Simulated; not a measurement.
# SrC6GeTe, BLYP with spin-orbit coupling: a self-consistent calculation at fixed positions

Program: an electronic-structure code (development build), plane waves with its own PAW datasets. The cell is a known structure type with other elements put in, then strained and with its atoms displaced. It was generated, and needn't be a real material.

## Input

Lengths are in Å, energies in eV and positions fractional. Keys for the starting density, mixing and convergence are left out.

```yaml
crystal:
  lattice:
    - [2.456491, 4.49306, 0.101379]
    - [-2.464652, 4.497771, 0.040439]
    - [0.065009, 0.087346, 5.349465]
  atoms:
    - { symbol: Sr, position: [0.988401, 0.012154, 0.01268] }
    - { symbol: C, position: [0.384492, 0.632155, 0.309608] }
    - { symbol: C, position: [0.979243, 0.385575, 0.311386] }
    - { symbol: C, position: [0.611454, 0.985922, 0.313932] }
    - { symbol: C, position: [0.997281, 0.620564, 0.71175] }
    - { symbol: C, position: [0.631454, 0.362859, 0.690933] }
    - { symbol: C, position: [0.376616, 0.997611, 0.707328] }
    - { symbol: Ge, position: [0.643739, 0.664828, 0.502661] }
    - { symbol: Te, position: [0.342154, 0.331933, 0.492412] }
kpoints:
  mp_grid: { grid: [4, 4, 4], shift: [0.5, 0.0, 0.0] }
magnetization:
  noncollinear: true
  spin_orbit: true
scf:
  occupations: { method: fermi_dirac }
hamiltonian:
  pseudopotentials: { kind: paw_fr }
  xc: blyp
basis:
  ecutwfc: 420
```

## Result

- Free energy: -16342.4401 eV per cell, -1815.8267 eV per atom (its zero depends on the PAW datasets)
- Energy extrapolated to zero smearing: -16342.3340 eV per cell
- Valence electrons: 64
- k-points at the start of the run: 32
- Spin: spinor wavefunctions, with every site's spin moment under 0.01 μB

Electrons near each atom are the smooth valence density's integral over a sphere (radii in Å: Sr 1.40, C 1.06, Ge 1.40, Te 1.40). The spheres may overlap, only waves up to 11 Å⁻¹ are summed, and the values aren't ionic charges.

| Atom | Electrons |
|---|---|
| Sr 1 | 8.25 |
| C 2 | 3.95 |
| C 3 | 3.79 |
| C 4 | 4.01 |
| C 5 | 3.66 |
| C 6 | 3.85 |
| C 7 | 3.80 |
| Ge 8 | 15.19 |
| Te 9 | 15.86 |

Long-wave Fourier components of the smooth valence density, as its integral over the cell times exp(-iG·r), in electrons:

| h k l | d, Å | Re | Im |
|---|---|---|---|
| 0 0 1 | 5.346 | -24.3 | -0.74 |
| 1 1 0 | 4.494 | -5.79 | -0.94 |
| 0 1 0 | 4.320 | -7.51 | -0.67 |
| 1 0 0 | 4.311 | -9.79 | 0.01 |
| 1 1 1 | 3.496 | 14.4 | 0.42 |
| 1 0 1 | 3.418 | 18.0 | 0.62 |
| 1 1 -1 | 3.387 | 14.2 | 1.09 |
| 0 1 -1 | 3.370 | 16.2 | -0.11 |
| 0 1 1 | 3.350 | 16.1 | -0.37 |
| 1 0 -1 | 3.297 | 18.2 | 0.32 |
| 0 0 2 | 2.673 | 11.8 | 0.86 |
| 1 2 0 | 2.562 | 15.2 | 0.58 |
| 2 1 0 | 2.556 | 15.2 | 1.96 |
| 1 -1 0 | 2.460 | 14.1 | 1.04 |

This state isn't known to be the ground state.
